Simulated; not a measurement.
# Te2SbAg, a composed functional: a self-consistent calculation at fixed positions

Program: an electronic-structure code (development build), plane waves with its own PAW datasets. The cell is strained, with displaced atoms. It was generated, and needn't be a real material.

## Input

Lengths are in Å, energies in eV and positions fractional. Keys for the starting density, mixing and convergence are left out.

```yaml
crystal:
  lattice:
    - [4.292573, 0.06829, -0.233324]
    - [0.06829, 4.279849, -0.162139]
    - [-0.32997, -0.229299, 5.742194]
  atoms:
    - { symbol: Te, position: [0.970307, 0.986569, 0.996746] }
    - { symbol: Te, position: [0.55444, 0.483226, 0.474922] }
    - { symbol: Sb, position: [0.952764, 0.965655, 0.4813] }
    - { symbol: Ag, position: [0.487449, 0.459163, 0.989704] }
kpoints:
  mp_grid: { grid: [3, 3, 2], shift: [0, 0, 0] }
magnetization:
  spin_polarized: false
scf:
  occupations: { method: cold, width: 0.2033 }
hamiltonian:
  pseudopotentials: { kind: paw }
  xc:
    exchange: pbe
    correlation: pbe
    exx: { coeff: 0.44, omega: 0.172 }
basis:
  ecutwfc: 420
```

## Result

The hybrid ran on the mesh above. Its free energy and density were then corrected to a 4×4×3 mesh, by adding the change that a PBE run showed between the two meshes.

- Free energy: -28063.4679 eV per cell, -7015.8670 eV per atom (its zero depends on the PAW datasets)
- Valence electrons: 66
- k-points at the start of the run: 10
- Spin: not polarised

Electrons near each atom are the smooth valence density's integral over a sphere (radii in Å: Te 1.40, Sb 1.40, Ag 1.40). The spheres may overlap, only waves up to 11 Å⁻¹ are summed, and the values aren't ionic charges.

| Atom | Electrons |
|---|---|
| Te 1 | 14.20 |
| Te 2 | 14.19 |
| Sb 3 | 13.06 |
| Ag 4 | 18.01 |

Long-wave Fourier components of the smooth valence density, as the integral over the cell of the density times exp(-iG·r), in electrons:

| h k l | d, Å | Re | Im |
|---|---|---|---|
| 0 0 1 | 5.704 | 4.66 | -2.21 |
| 1 0 0 | 4.271 | -4.15 | 8.24 |
| 0 1 0 | 4.269 | -3.89 | -1.75 |
| 1 0 -1 | 3.614 | -3.91 | -5.34 |
| 0 1 -1 | 3.548 | -2.33 | -3.55 |
| 0 1 1 | 3.301 | -1.90 | -3.69 |
| 1 0 1 | 3.252 | -2.15 | -5.42 |
| 1 1 0 | 3.058 | 38.4 | 8.89 |
| 1 -1 0 | 2.982 | 38.8 | -4.67 |
| 1 1 -1 | 2.857 | 4.29 | 5.75 |
| 0 0 2 | 2.852 | 37.8 | 6.61 |
| 1 -1 -1 | 2.669 | 4.68 | 3.05 |
| 1 -1 1 | 2.617 | 3.90 | 0.54 |
| 1 1 1 | 2.558 | 3.71 | 2.81 |

This state isn't known to be the ground state.
